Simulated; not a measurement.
# Pb2Br4, PBE: a self-consistent calculation at fixed positions

Program: an electronic-structure code (development build), plane waves with its own PAW datasets. The cell is a known structure type with other elements put in, then strained and with its atoms displaced. It was generated, and needn't be a real material.

## Input

Lengths are in Å, energies in eV and positions fractional. Keys for the starting density, mixing and convergence are left out.

```yaml
crystal:
  lattice:
    - [4.64659, 0.040905, -0.137738]
    - [0.040905, 4.557088, 0.035523]
    - [-0.24281, 0.06262, 7.967733]
  atoms:
    - { symbol: Pb, position: [0.001965, 0.521343, 0.2078] }
    - { symbol: Pb, position: [0.483701, 0.012478, 0.803613] }
    - { symbol: Br, position: [0.99276, 0.488121, 0.657984] }
    - { symbol: Br, position: [0.484368, 0.039498, 0.338045] }
    - { symbol: Br, position: [0.494972, 0.514845, 0.996221] }
    - { symbol: Br, position: [0.997758, 0.032738, 0.993423] }
kpoints:
  mp_grid: { grid: [4, 4, 3], shift: [0.0, 0.5, 0.0] }
magnetization:
  spin_polarized: false
scf:
  occupations: { method: fermi_dirac }
  lower_state_search: "off"
hamiltonian:
  pseudopotentials: { kind: paw }
  xc: pbe
basis:
  ecutwfc: 420
```

## Result

- Free energy: -34948.8841 eV per cell, -5824.8140 eV per atom (its zero depends on the PAW datasets)
- Energy extrapolated to zero smearing: -34948.8841 eV per cell
- Valence electrons: 56
- k-points at the start of the run: 24
- Spin: not polarised

Electrons near each atom are the smooth valence density's integral over a sphere (radii in Å: Pb 1.40, Br 1.40). The spheres may overlap, only waves up to 11 Å⁻¹ are summed, and the values aren't ionic charges.

| Atom | Electrons |
|---|---|
| Pb 1 | 11.84 |
| Pb 2 | 11.92 |
| Br 3 | 6.04 |
| Br 4 | 6.03 |
| Br 5 | 6.26 |
| Br 6 | 6.26 |

Long-wave Fourier components of the smooth valence density, as the integral over the cell of the density times exp(-iG·r), in electrons:

| h k l | d, Å | Re | Im |
|---|---|---|---|
| 0 0 1 | 7.956 | 12.9 | 0.08 |
| 1 0 0 | 4.640 | 0.07 | -1.52 |
| 0 1 0 | 4.556 | -0.15 | -1.52 |
| 1 0 -1 | 4.117 | -1.01 | 10.3 |
| 0 1 1 | 3.982 | 2.04 | 11.0 |
| 0 0 2 | 3.978 | -10.6 | 1.53 |
| 0 1 -1 | 3.926 | -0.56 | -10.3 |
| 1 0 1 | 3.907 | -0.45 | -10.7 |
| 1 1 0 | 3.281 | -16.1 | 0.25 |
| 1 -1 0 | 3.221 | -15.7 | -2.31 |
| 1 0 -2 | 3.114 | -1.35 | 14.9 |
| 1 1 -1 | 3.067 | 2.65 | -0.86 |
| 1 -1 -1 | 3.043 | 5.02 | 0.51 |
| 0 1 2 | 3.021 | 1.75 | 13.4 |

This state isn't known to be the ground state.
